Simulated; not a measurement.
# BiRbF6, PBE: a self-consistent calculation at fixed positions

Program: an electronic-structure code (development build), plane waves with its own PAW datasets. The cell is strained, with displaced atoms. It was generated, and needn't be a real material.

## Input

Lengths are in Å, energies in eV and positions fractional. Keys for the starting density, mixing and convergence are left out.

```yaml
crystal:
  lattice:
    - [3.769398, 2.010707, 2.678636]
    - [-4.081204, 2.389663, 2.815028]
    - [0.172283, -4.30352, 2.664831]
  atoms:
    - { symbol: Bi, position: [0.993894, 0.991633, 0.991348] }
    - { symbol: Rb, position: [0.49998, 0.494962, 0.492789] }
    - { symbol: F, position: [0.714565, 0.78785, 0.112358] }
    - { symbol: F, position: [0.110795, 0.709944, 0.79088] }
    - { symbol: F, position: [0.79058, 0.091457, 0.720059] }
    - { symbol: F, position: [0.284543, 0.213508, 0.899309] }
    - { symbol: F, position: [0.888773, 0.284501, 0.214251] }
    - { symbol: F, position: [0.20513, 0.893905, 0.28235] }
kpoints:
  mp_grid: { grid: [4, 4, 4], shift: [0.0, 0.5, 0.0] }
magnetization:
  spin_polarized: false
scf:
  occupations: { method: fermi_dirac }
  lower_state_search: "off"
hamiltonian:
  pseudopotentials: { kind: paw }
  xc: pbe
basis:
  ecutwfc: 420
```

## Result

- Free energy: -20513.7557 eV per cell, -2564.2195 eV per atom (its zero depends on the PAW datasets)
- Energy extrapolated to zero smearing: -20513.7557 eV per cell
- Valence electrons: 66
- k-points at the start of the run: 32
- Spin: not polarised

Electrons near each atom are the smooth valence density's integral over a sphere (radii in Å: Bi 1.40, Rb 1.40, F 0.96). The spheres may overlap, only waves up to 11 Å⁻¹ are summed, and the values aren't ionic charges.

| Atom | Electrons |
|---|---|
| Bi 1 | 14.08 |
| Rb 2 | 7.45 |
| F 3 | 6.78 |
| F 4 | 6.76 |
| F 5 | 6.78 |
| F 6 | 6.75 |
| F 7 | 6.73 |
| F 8 | 6.73 |

Long-wave Fourier components of the smooth valence density, as its integral over the cell times exp(-iG·r), in electrons:

| h k l | d, Å | Re | Im |
|---|---|---|---|
| 0 1 0 | 5.425 | 15.4 | 0.80 |
| 0 0 1 | 5.019 | 15.4 | -0.15 |
| 1 0 0 | 5.006 | 15.2 | 0.45 |
| 0 1 -1 | 3.948 | 12.0 | -0.37 |
| 1 -1 0 | 3.909 | 12.0 | 0.05 |
| 1 0 -1 | 3.633 | 10.4 | -0.59 |
| 1 1 0 | 3.485 | 16.4 | 1.60 |
| 0 1 1 | 3.467 | 15.9 | 1.09 |
| 1 0 1 | 3.462 | 16.5 | 0.64 |
| 1 -1 1 | 3.171 | 9.39 | 0.20 |
| 1 1 -1 | 3.034 | 10.7 | 0.76 |
| 1 -1 -1 | 3.004 | 10.6 | -0.28 |
| 1 1 1 | 2.718 | -20.6 | 0.60 |
| 0 2 0 | 2.712 | -4.58 | 1.02 |

This state isn't known to be the ground state.
